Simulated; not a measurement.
# Ga5CoMn, r2SCAN: a self-consistent calculation at fixed positions

Program: an electronic-structure code (development build), plane waves with its own PAW datasets. The cell is a known structure type with other elements put in, then strained and with its atoms displaced. It was generated, and needn't be a real material.

## Input

Lengths are in Å, energies in eV and positions fractional. Keys for the starting density, mixing and convergence are left out.

```yaml
crystal:
  lattice:
    - [4.038126, 0.003248, -0.00906]
    - [0.003248, 4.135631, 0.08162]
    - [-0.014766, 0.13303, 6.609136]
  atoms:
    - { symbol: Ga, position: [0.005501, 0.510241, 0.291467] }
    - { symbol: Ga, position: [0.507983, 0.995209, 0.305012] }
    - { symbol: Ga, position: [0.005373, 0.49656, 0.690394] }
    - { symbol: Ga, position: [0.506733, 0.01243, 0.691315] }
    - { symbol: Co, position: [0.975347, 0.998459, 0.502901] }
    - { symbol: Ga, position: [0.497976, 0.516498, 0.00101] }
    - { symbol: Mn, position: [0.993266, 0.002217, 0.003327] }
kpoints:
  mp_grid: { grid: [5, 4, 3], shift: [0.5, 0.5, 0.5] }
magnetization:
  spin_polarized: false
scf:
  occupations: { method: cold, width: 0.0462 }
  lower_state_search: "off"
hamiltonian:
  pseudopotentials: { kind: paw }
  xc: r2scan
basis:
  ecutwfc: 500
```

## Result

- Free energy: -27985.2505 eV per cell, -3997.8929 eV per atom (its zero depends on the PAW datasets)
- Energy extrapolated to zero smearing: -27985.2505 eV per cell
- Valence electrons: 97
- k-points at the start of the run: 30
- Spin: not polarised

Electrons near each atom are the smooth valence density's integral over a sphere (radii in Å: Ga 1.40, Co 1.39, Mn 1.40). The spheres may overlap, only waves up to 11 Å⁻¹ are summed, and the values aren't ionic charges.

| Atom | Electrons |
|---|---|
| Ga 1 | 12.09 |
| Ga 2 | 12.14 |
| Ga 3 | 12.08 |
| Ga 4 | 12.16 |
| Co 5 | 17.17 |
| Ga 6 | 11.94 |
| Mn 7 | 14.13 |

Long-wave Fourier components of the smooth valence density, as its integral over the cell times exp(-iG·r), in electrons:

| h k l | d, Å | Re | Im |
|---|---|---|---|
| 0 0 1 | 6.605 | -5.95 | -0.59 |
| 0 1 0 | 4.133 | 16.2 | 1.01 |
| 1 0 0 | 4.038 | 15.9 | 2.88 |
| 0 1 1 | 3.568 | -11.1 | 1.13 |
| 1 0 -1 | 3.452 | -11.2 | -1.66 |
| 0 1 -1 | 3.443 | -14.5 | 0.52 |
| 1 0 1 | 3.438 | -11.1 | -2.07 |
| 0 0 2 | 3.303 | 4.30 | -3.18 |
| 1 1 0 | 2.891 | -4.26 | 3.80 |
| 1 -1 0 | 2.886 | -4.31 | 4.04 |
| 1 -1 -1 | 2.675 | 17.3 | -0.76 |
| 1 1 1 | 2.673 | 17.5 | -2.79 |
| 0 1 2 | 2.632 | 12.7 | 1.35 |
| 1 1 -1 | 2.625 | 17.4 | -3.45 |

This state isn't known to be the ground state.
